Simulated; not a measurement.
# Li2Cs4F11OGa2, PBE: a self-consistent calculation at fixed positions

Program: an electronic-structure code (development build), plane waves with its own PAW datasets. The cell is a crystal's, with a point defect. It was generated, and needn't be a real material.

## Input

Lengths are in Å, energies in eV and positions fractional. Keys for the starting density, mixing and convergence are left out.

```yaml
crystal:
  lattice:
    - [2.997436, 5.416117, -0.181586]
    - [-3.142418, 5.329169, 5.02237]
    - [2.834981, -5.492979, 5.007804]
  atoms:
    - { symbol: Li, position: [0.059425, 0.211753, 0.253448] }
    - { symbol: Li, position: [0.992012, 0.751811, 0.736044] }
    - { symbol: Cs, position: [0.333183, 0.802775, 0.49981] }
    - { symbol: Cs, position: [0.328292, 0.320869, 0.961875] }
    - { symbol: Cs, position: [0.693241, 0.678789, 0.019499] }
    - { symbol: Cs, position: [0.670494, 0.201196, 0.510843] }
    - { symbol: F, position: [0.130879, 0.451545, 0.322179] }
    - { symbol: F, position: [0.147278, 0.975009, 0.811935] }
    - { symbol: O, position: [0.71203, 0.458445, 0.312916] }
    - { symbol: F, position: [0.738847, 0.94235, 0.834131] }
    - { symbol: F, position: [0.13663, 0.743204, 0.031918] }
    - { symbol: F, position: [0.164881, 0.254861, 0.541279] }
    - { symbol: F, position: [0.229678, 0.062764, 0.187354] }
    - { symbol: F, position: [0.282945, 0.537303, 0.673198] }
    - { symbol: F, position: [0.865588, 0.032604, 0.194566] }
    - { symbol: F, position: [0.828541, 0.569837, 0.676927] }
    - { symbol: F, position: [0.862085, 0.760121, 0.48268] }
    - { symbol: F, position: [0.831183, 0.257069, 0.98978] }
    - { symbol: Ga, position: [0.012295, 0.9943, 0.990248] }
    - { symbol: Ga, position: [0.00434, 0.482299, 0.464773] }
kpoints:
  mp_grid: { grid: [4, 3, 3], shift: [0.5, 0.5, 0.0] }
magnetization:
  spin_polarized: false
scf:
  occupations: { method: fermi_dirac }
  lower_state_search: "off"
hamiltonian:
  pseudopotentials: { kind: paw }
  xc: pbe
total_charge: 2
basis:
  ecutwfc: 420
```

## Result

- Free energy: -40137.7246 eV per cell, -2006.8862 eV per atom (its zero depends on the PAW datasets)
- Energy extrapolated to zero smearing: -40137.3857 eV per cell
- Valence electrons: 149
- k-points at the start of the run: 18
- Spin: not polarised

Electrons near each atom are the smooth valence density's integral over a sphere (radii in Å: Li 1.40, Cs 1.40, F 0.96, O 0.95, Ga 1.40). The spheres may overlap, only waves up to 11 Å⁻¹ are summed, and the values aren't ionic charges.

| Atom | Electrons |
|---|---|
| Li 1 | 5.79 |
| Li 2 | 3.76 |
| Cs 3 | 6.67 |
| Cs 4 | 6.66 |
| Cs 5 | 6.66 |
| Cs 6 | 6.67 |
| F 7 | 6.89 |
| F 8 | 6.68 |
| O 9 | 5.41 |
| F 10 | 6.74 |
| F 11 | 6.66 |
| F 12 | 6.72 |
| F 13 | 6.88 |
| F 14 | 6.66 |
| F 15 | 6.58 |
| F 16 | 6.58 |
| F 17 | 6.63 |
| F 18 | 6.65 |
| Ga 19 | 13.99 |
| Ga 20 | 14.75 |

Long-wave Fourier components of the smooth valence density, as its integral over the cell times exp(-iG·r), in electrons:

| h k l | d, Å | Re | Im |
|---|---|---|---|
| 0 1 0 | 7.378 | -0.13 | -0.46 |
| 0 0 1 | 7.098 | -0.53 | -0.26 |
| 1 1 -1 | 5.412 | 41.1 | -0.81 |
| 1 0 -1 | 5.404 | 1.66 | 7.48 |
| 1 0 0 | 5.233 | 44.2 | -1.87 |
| 0 1 -1 | 5.232 | 44.1 | -0.62 |
| 1 1 0 | 5.122 | -0.15 | 0.82 |
| 0 1 1 | 5.006 | 20.3 | 2.31 |
| 1 1 -2 | 3.783 | 3.53 | 8.05 |
| 1 2 -1 | 3.759 | -3.75 | -2.08 |
| 1 -1 -1 | 3.751 | 19.5 | -7.18 |
| 1 -1 0 | 3.735 | 8.69 | -1.12 |
| 1 0 -2 | 3.735 | 17.8 | -1.26 |
| 0 2 0 | 3.689 | 17.7 | 1.02 |

This state isn't known to be the ground state.
